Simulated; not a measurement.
# LiAl2O6Br, BLYP: a self-consistent calculation at fixed positions

Program: an electronic-structure code (development build), plane waves with its own PAW datasets. The cell is a known structure type with other elements put in, at an estimated volume, with no exact symmetry. It was generated, and needn't be a real material.

## Input

Lengths are in Å, energies in eV and positions fractional. Keys for the starting density, mixing and convergence are left out.

```yaml
crystal:
  lattice:
    - [4.97158555, 0.07485829, -0.02174883]
    - [-2.42096434, 4.47400099, -0.04756389]
    - [-0.03051955, -0.09469033, 7.23902656]
  atoms:
    - { symbol: Li, position: [0.013882, 0.03292, 0.988392] }
    - { symbol: Al, position: [0.338646, 0.696611, 0.022943] }
    - { symbol: Al, position: [0.68772, 0.35644, 0.006597] }
    - { symbol: O, position: [0.988217, 0.63659, 0.132966] }
    - { symbol: O, position: [0.377463, 0.354102, 0.157743] }
    - { symbol: O, position: [0.673592, 0.029687, 0.13958] }
    - { symbol: O, position: [0.348254, 0.012407, 0.85348] }
    - { symbol: O, position: [0.628342, 0.669358, 0.848195] }
    - { symbol: O, position: [0.033778, 0.371222, 0.890058] }
    - { symbol: Br, position: [0.983601, 0.033743, 0.501402] }
kpoints:
  mp_grid: { grid: [4, 4, 3], shift: [0.5, 0.5, 0.5] }
magnetization:
  spin_polarized: false
scf:
  occupations: { method: fermi_dirac }
  lower_state_search: "off"
hamiltonian:
  pseudopotentials: { kind: paw }
  xc: blyp
basis:
  ecutwfc: 420
```

## Result

- Free energy: -7492.9844 eV per cell, -749.2984 eV per atom (its zero depends on the PAW datasets)
- Energy extrapolated to zero smearing: -7492.7192 eV per cell
- Valence electrons: 52
- k-points at the start of the run: 24
- Spin: not polarised

Electrons near each atom are the smooth valence density's integral over a sphere (radii in Å: Li 1.40, Al 1.40, O 0.95, Br 1.40). The spheres may overlap, only waves up to 11 Å⁻¹ are summed, and the values aren't ionic charges.

| Atom | Electrons |
|---|---|
| Li 1 | 3.81 |
| Al 2 | 3.46 |
| Al 3 | 3.74 |
| O 4 | 5.66 |
| O 5 | 5.48 |
| O 6 | 5.55 |
| O 7 | 5.45 |
| O 8 | 5.44 |
| O 9 | 5.58 |
| Br 10 | 5.55 |

Long-wave Fourier components of the smooth valence density, as its integral over the cell times exp(-iG·r), in electrons:

| h k l | d, Å | Re | Im |
|---|---|---|---|
| 0 0 1 | 7.237 | 22.8 | -0.72 |
| 0 1 0 | 4.509 | 2.97 | -2.01 |
| 1 0 0 | 4.407 | 3.10 | 0.15 |
| 1 -1 0 | 4.300 | 3.43 | 1.93 |
| 0 1 -1 | 3.872 | -2.35 | -1.46 |
| 1 0 -1 | 3.798 | -4.26 | 0.18 |
| 0 1 1 | 3.783 | -6.33 | 1.00 |
| 1 0 1 | 3.732 | -0.76 | -1.18 |
| 1 -1 1 | 3.705 | -5.36 | 0.81 |
| 1 -1 -1 | 3.688 | -3.53 | -1.10 |
| 0 0 2 | 3.619 | 1.95 | -0.17 |
| 0 1 -2 | 2.858 | 4.15 | -1.97 |
| 1 0 -2 | 2.824 | 4.80 | 0.59 |
| 0 1 2 | 2.787 | 2.62 | -0.81 |

This state isn't known to be the ground state.
